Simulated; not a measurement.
# Ta2Se6Fe2, PBE: a self-consistent calculation at fixed positions

Program: an electronic-structure code (development build), plane waves with its own PAW datasets. The cell is a known structure type with other elements put in, then strained and with its atoms displaced. It was generated, and needn't be a real material.

## Input

Lengths are in Å, energies in eV and positions fractional. Keys for the starting density, mixing and convergence are left out.

```yaml
crystal:
  lattice:
    - [6.956973, -0.204043, -0.067177]
    - [-0.099859, 3.49184, -0.002766]
    - [-3.157558, 0.082921, 8.841201]
  atoms:
    - { symbol: Ta, position: [0.352189, 0.380303, 0.287772] }
    - { symbol: Ta, position: [0.677909, 0.941445, 0.722337] }
    - { symbol: Se, position: [0.938341, 0.348362, 0.159606] }
    - { symbol: Se, position: [0.063259, 0.803436, 0.851604] }
    - { symbol: Se, position: [0.495046, 0.870964, 0.168836] }
    - { symbol: Se, position: [0.483023, 0.349705, 0.810603] }
    - { symbol: Se, position: [0.71545, 0.408871, 0.479641] }
    - { symbol: Se, position: [0.278928, 0.812415, 0.491135] }
    - { symbol: Fe, position: [0.128146, 0.85992, 0.079645] }
    - { symbol: Fe, position: [0.908148, 0.411199, 0.91878] }
kpoints:
  mp_grid: { grid: [3, 5, 2], shift: [0.0, 0.0, 0.5] }
magnetization:
  spin_polarized: false
scf:
  occupations: { method: fermi_dirac }
  lower_state_search: "off"
hamiltonian:
  pseudopotentials: { kind: paw }
  xc: pbe
basis:
  ecutwfc: 420
```

## Result

- Free energy: -61642.0341 eV per cell, -6164.2034 eV per atom (its zero depends on the PAW datasets)
- Energy extrapolated to zero smearing: -61641.9040 eV per cell
- Valence electrons: 154
- k-points at the start of the run: 15
- Spin: not polarised

Electrons near each atom are the smooth valence density's integral over a sphere (radii in Å: Ta 1.40, Se 1.40, Fe 1.40). The spheres may overlap, only waves up to 11 Å⁻¹ are summed, and the values aren't ionic charges.

| Atom | Electrons |
|---|---|
| Ta 1 | 11.35 |
| Ta 2 | 11.20 |
| Se 3 | 15.20 |
| Se 4 | 16.02 |
| Se 5 | 15.27 |
| Se 6 | 15.11 |
| Se 7 | 14.98 |
| Se 8 | 14.96 |
| Fe 9 | 16.55 |
| Fe 10 | 16.86 |

Long-wave Fourier components of the smooth valence density, as its integral over the cell times exp(-iG·r), in electrons:

| h k l | d, Å | Re | Im |
|---|---|---|---|
| 0 0 1 | 8.810 | 21.9 | -2.27 |
| 1 0 0 | 6.522 | 3.31 | -3.76 |
| 1 0 -1 | 6.404 | 46.5 | -4.95 |
| 1 0 1 | 4.545 | 14.3 | -0.95 |
| 1 0 -2 | 4.427 | 22.6 | -4.82 |
| 0 0 2 | 4.405 | -2.10 | 4.57 |
| 0 1 0 | 3.487 | -8.30 | 5.58 |
| 2 0 -1 | 3.473 | 33.2 | -2.33 |
| 2 0 0 | 3.261 | 15.8 | 2.44 |
| 0 1 -1 | 3.245 | 3.61 | 1.47 |
| 0 1 1 | 3.240 | 2.59 | 0.33 |
| 2 0 -2 | 3.202 | -22.3 | -4.82 |
| 1 0 2 | 3.177 | 17.3 | 0.24 |
| 1 -1 0 | 3.148 | -32.5 | -22.4 |

This state isn't known to be the ground state.
